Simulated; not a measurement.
# FeO3Ba, PBE0: a self-consistent calculation at fixed positions

Program: an electronic-structure code (development build), plane waves with its own PAW datasets. The cell is strained, with displaced atoms. It was generated, and needn't be a real material.

## Input

Lengths are in Å, energies in eV and positions fractional. Keys for the starting density, mixing and convergence are left out.

```yaml
crystal:
  lattice:
    - [4.057194, -0.035312, -0.000908]
    - [-0.035312, 4.045972, 0.029229]
    - [-0.000908, 0.029229, 3.921794]
  atoms:
    - { symbol: Fe, position: [0.498429, 0.496533, 0.501266] }
    - { symbol: O, position: [0.502315, 0.498967, 0.998819] }
    - { symbol: O, position: [0.002149, 0.492641, 0.498984] }
    - { symbol: O, position: [0.50694, 0.99646, 0.490999] }
    - { symbol: Ba, position: [0.00956, 0.001479, 0.999508] }
kpoints:
  mp_grid: { grid: [3, 3, 3], shift: [0, 0, 0] }
magnetization:
  spin_polarized: false
scf:
  occupations: { method: fermi_dirac, width: 0.0583 }
hamiltonian:
  pseudopotentials: { kind: paw }
  xc: pbe0
basis:
  ecutwfc: 420
```

## Result

The hybrid ran on the mesh above. Its free energy and density were then corrected to a 5×5×5 mesh, by adding the change that a PBE run showed between the two meshes.

- Free energy: -12132.8927 eV per cell, -2426.5785 eV per atom (its zero depends on the PAW datasets)
- Valence electrons: 44
- k-points at the start of the run: 14
- Spin: not polarised

Electrons near each atom are the smooth valence density's integral over a sphere (radii in Å: Fe 1.40, O 0.95, Ba 1.40). The spheres may overlap, only waves up to 11 Å⁻¹ are summed, and the values aren't ionic charges.

| Atom | Electrons |
|---|---|
| Fe 1 | 16.04 |
| O 2 | 5.62 |
| O 3 | 5.62 |
| O 4 | 5.62 |
| Ba 5 | 7.37 |

Long-wave Fourier components of the smooth valence density, as the integral over the cell of the density times exp(-iG·r), in electrons:

| h k l | d, Å | Re | Im |
|---|---|---|---|
| 1 0 0 | 4.057 | -12.7 | -0.22 |
| 0 1 0 | 4.045 | -12.7 | -0.49 |
| 0 0 1 | 3.921 | -12.7 | -0.17 |
| 1 -1 0 | 2.890 | 9.72 | 0.18 |
| 1 1 0 | 2.840 | 9.54 | 0.05 |
| 0 1 1 | 2.837 | 9.59 | -0.05 |
| 1 0 -1 | 2.820 | 9.49 | -0.24 |
| 1 0 1 | 2.819 | 9.51 | -0.03 |
| 0 1 -1 | 2.795 | 9.43 | 0.61 |
| 1 -1 -1 | 2.338 | 3.20 | -0.87 |
| 1 -1 1 | 2.315 | 3.12 | -0.17 |
| 1 1 1 | 2.311 | 3.12 | -0.07 |
| 1 1 -1 | 2.289 | 3.01 | -0.75 |
| 2 0 0 | 2.028 | 18.5 | -0.39 |

This state isn't known to be the ground state. Spin polarisation was switched off, and a magnetic state may lie much lower.
